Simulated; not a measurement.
# Ru2Si2Eu, a composed functional +U: a self-consistent calculation at fixed positions

Program: an electronic-structure code (development build), plane waves with its own PAW datasets. The cell is a known structure type with other elements put in, at an estimated volume. It was generated, and needn't be a real material.

## Input

Lengths are in Å, energies in eV and positions fractional. Keys for the starting density, mixing and convergence are left out.

```yaml
crystal:
  lattice:
    - [0.0, 4.221869, 0.0]
    - [4.221869, 0.0, 0.0]
    - [2.110934, 2.110934, -4.906115]
  atoms:
    - { symbol: Ru, position: [0.75, 0.25, 0.5] }
    - { symbol: Ru, position: [0.25, 0.75, 0.5] }
    - { symbol: Si, position: [0.375, 0.375, 0.25] }
    - { symbol: Si, position: [0.625, 0.625, 0.75] }
    - { symbol: Eu, position: [0.0, 0.0, 0.0] }
kpoints:
  mp_grid: { grid: [5, 5, 4], shift: [0.0, 0.0, 0.5] }
magnetization:
  spin_polarized: false
scf:
  occupations: { method: fermi_dirac }
hamiltonian:
  pseudopotentials: { kind: paw }
  xc: { exchange: { slater: 0.25, b88: 0.75 }, correlation: pbesol }
  hubbard:
    projectors: all-electron-ortho-atomic
    sites: [{ species: Eu, l: f, u_eff: 4.76 }]
basis:
  ecutwfc: 420
```

## Result

- Free energy: -21701.2528 eV per cell, -4340.2506 eV per atom (its zero depends on the PAW datasets)
- Energy extrapolated to zero smearing: -21701.1881 eV per cell
- Valence electrons: 57
- k-points at the start of the run: 50 (the crystal's symmetry wasn't imposed)
- Spin: not polarised

Electrons near each atom are the smooth valence density's integral over a sphere (radii in Å: Ru 1.40, Si 1.40, Eu 1.40). The spheres may overlap, only waves up to 11 Å⁻¹ are summed, and the values aren't ionic charges.

| Atom | Electrons |
|---|---|
| Ru 1 | 15.32 |
| Ru 2 | 15.32 |
| Si 3 | 3.80 |
| Si 4 | 3.80 |
| Eu 5 | 14.63 |

Eigenvalues of the Hubbard occupation matrices (for one spin):

- Eu 5 4f: 0.01 0.02 0.03 0.04 1.00 1.00 1.00

Long-wave Fourier components of the smooth valence density, as its integral over the cell times exp(-iG·r), in electrons:

| h k l | d, Å | Re | Im |
|---|---|---|---|
| 0 0 1 | 4.906 | -13.1 | 0.00 |
| 0 1 0 | 3.878 | 8.94 | 0.00 |
| 1 0 0 | 3.878 | 8.94 | 0.00 |
| 0 1 1 | 3.878 | 8.94 | 0.00 |
| 1 0 1 | 3.878 | 8.95 | 0.00 |
| 1 -1 0 | 2.985 | -7.67 | 0.00 |
| 1 1 1 | 2.985 | -7.67 | 0.00 |
| 0 1 -1 | 2.586 | 9.09 | 0.00 |
| 1 0 -1 | 2.586 | 9.09 | 0.00 |
| 0 1 2 | 2.586 | 9.09 | 0.00 |
| 1 0 2 | 2.586 | 9.09 | 0.00 |
| 1 1 0 | 2.550 | 24.3 | 0.00 |
| 1 -1 1 | 2.550 | 24.3 | 0.00 |
| 1 -1 -1 | 2.550 | 24.3 | 0.00 |

This state isn't known to be the ground state.
